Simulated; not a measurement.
# RhF3, PBE: a self-consistent calculation at fixed positions

Program: an electronic-structure code (development build), plane waves with its own PAW datasets. The cell is a known structure type with other elements put in, at an estimated volume. It was generated, and needn't be a real material.

## Input

Lengths are in Å, energies in eV and positions fractional. Keys for the starting density, mixing and convergence are left out.

```yaml
crystal:
  lattice:
    - [3.89938394, 0.0, 0.0]
    - [0.0, 3.89938394, 0.0]
    - [0.0, 0.0, 3.89938394]
  atoms:
    - { symbol: Rh, position: [0.0, 0.0, 0.0], spin: 4.0 }
    - { symbol: F, position: [0.5, 0.0, 0.0] }
    - { symbol: F, position: [0.0, 0.5, 0.0] }
    - { symbol: F, position: [0.0, 0.0, 0.5] }
kpoints:
  mp_grid: { grid: [5, 5, 5], shift: [0.0, 0.0, 0.0] }
magnetization:
  spin_polarized: true
scf:
  occupations: { method: fermi_dirac }
hamiltonian:
  pseudopotentials: { kind: paw }
  xc: pbe
basis:
  ecutwfc: 420
```

## Result

- Free energy: -8825.0077 eV per cell, -2206.2519 eV per atom (its zero depends on the PAW datasets)
- Energy extrapolated to zero smearing: -8824.9568 eV per cell
- Valence electrons: 38
- k-points at the start of the run: 10
- Spin: collinear
- Total spin moment of the cell: about -0.4 μB

Electrons near each atom are the smooth valence density's integral over a sphere (radii in Å: Rh 1.40, F 0.96). The spheres may overlap, only waves up to 11 Å⁻¹ are summed, and the values aren't ionic charges. The spin moments are the program's own, from other spheres that don't overlap.

| Atom | Electrons | Spin moment, μB |
|---|---|---|
| Rh 1 | 16.73 | -0.29 |
| F 2 | 6.75 | -0.02 |
| F 3 | 6.75 | -0.02 |
| F 4 | 6.75 | -0.02 |

Long-wave Fourier components of the smooth valence density, as the integral over the cell of the density times exp(-iG·r), in electrons:

| h k l | d, Å | Re | Im |
|---|---|---|---|
| 0 0 1 | 3.899 | 18.4 | 0.00 |
| 0 1 0 | 3.899 | 18.4 | 0.00 |
| 1 0 0 | 3.899 | 18.4 | 0.00 |
| 0 1 1 | 2.757 | 4.57 | 0.00 |
| 0 1 -1 | 2.757 | 4.57 | 0.00 |
| 1 0 1 | 2.757 | 4.57 | 0.00 |
| 1 0 -1 | 2.757 | 4.57 | 0.00 |
| 1 1 0 | 2.757 | 4.57 | 0.00 |
| 1 -1 0 | 2.757 | 4.57 | 0.00 |
| 1 1 1 | 2.251 | -5.42 | 0.00 |
| 1 1 -1 | 2.251 | -5.42 | 0.00 |
| 1 -1 1 | 2.251 | -5.42 | 0.00 |
| 1 -1 -1 | 2.251 | -5.42 | 0.00 |
| 0 0 2 | 1.950 | 18.0 | 0.00 |

This state isn't known to be the ground state.
